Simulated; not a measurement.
# Sn2Na2N2P2S2Hg2, a composed functional: a self-consistent calculation at fixed positions

Program: an electronic-structure code (development build), plane waves with its own PAW datasets. The cell is a stack of two films. It was generated, and needn't be a real material.

## Input

Lengths are in Å, energies in eV and positions fractional. Keys for the starting density, mixing and convergence are left out.

```yaml
crystal:
  lattice:
    - [10.083231, -0.021328, -0.105274]
    - [0.234225, 3.591797, -0.021431]
    - [-0.068924, -0.03521, 6.893938]
  atoms:
    - { symbol: Sn, position: [0.224407, 0.398656, 0.13217] }
    - { symbol: Sn, position: [0.696149, 0.20308, 0.34151] }
    - { symbol: Na, position: [0.481458, 0.81273, 0.093451] }
    - { symbol: Na, position: [0.97949, 0.016568, 0.173811] }
    - { symbol: "N", position: [0.296531, 0.882849, 0.335511] }
    - { symbol: "N", position: [0.800683, 0.604818, 0.243727] }
    - { symbol: P, position: [0.218655, 0.318789, 0.668485] }
    - { symbol: P, position: [0.318621, 0.79738, 0.901154] }
    - { symbol: S, position: [0.583067, 0.290735, 0.721242] }
    - { symbol: S, position: [0.934324, 0.815478, 0.866293] }
    - { symbol: Hg, position: [0.921372, 0.317613, 0.538275] }
    - { symbol: Hg, position: [0.42365, 0.801852, 0.513445] }
kpoints:
  mp_grid: { grid: [2, 5, 3], shift: [0.5, 0.0, 0.5] }
magnetization:
  spin_polarized: false
scf:
  occupations: { method: fermi_dirac }
  lower_state_search: "off"
hamiltonian:
  pseudopotentials: { kind: paw }
  xc: { exchange: r2scan, correlation: pbe }
basis:
  ecutwfc: 500
```

## Result

- Free energy: -46795.5323 eV per cell, -3899.6277 eV per atom (its zero depends on the PAW datasets)
- Energy extrapolated to zero smearing: -46795.4263 eV per cell
- Valence electrons: 118
- k-points at the start of the run: 15
- Spin: not polarised

Electrons near each atom are the smooth valence density's integral over a sphere (radii in Å: Sn 1.40, Na 1.40, N 1.02, P 1.39, S 1.32, Hg 1.40). The spheres may overlap, only waves up to 11 Å⁻¹ are summed, and the values aren't ionic charges.

| Atom | Electrons |
|---|---|
| Sn 1 | 12.25 |
| Sn 2 | 12.35 |
| Na 3 | 8.68 |
| Na 4 | 8.56 |
| N 5 | 4.97 |
| N 6 | 4.67 |
| P 7 | 4.02 |
| P 8 | 4.62 |
| S 9 | 5.12 |
| S 10 | 5.09 |
| Hg 11 | 18.49 |
| Hg 12 | 19.06 |

Long-wave Fourier components of the smooth valence density, as its integral over the cell times exp(-iG·r), in electrons:

| h k l | d, Å | Re | Im |
|---|---|---|---|
| 1 0 0 | 10.062 | -2.96 | -3.76 |
| 0 0 1 | 6.893 | -21.4 | -19.2 |
| 1 0 -1 | 5.739 | 2.14 | -11.9 |
| 1 0 1 | 5.635 | 5.43 | -11.6 |
| 2 0 0 | 5.031 | 7.35 | 26.6 |
| 2 0 -1 | 4.102 | -3.19 | -30.3 |
| 2 0 1 | 4.026 | -10.8 | -4.54 |
| 0 1 0 | 3.592 | 3.79 | -3.10 |
| 1 1 0 | 3.452 | 9.23 | -23.4 |
| 0 0 2 | 3.446 | 10.7 | -16.1 |
| 3 0 0 | 3.354 | 4.44 | 12.0 |
| 1 -1 0 | 3.318 | -22.8 | 23.6 |
| 1 0 -2 | 3.280 | 5.77 | -1.53 |
| 1 0 2 | 3.241 | -16.9 | -12.1 |

This state isn't known to be the ground state.
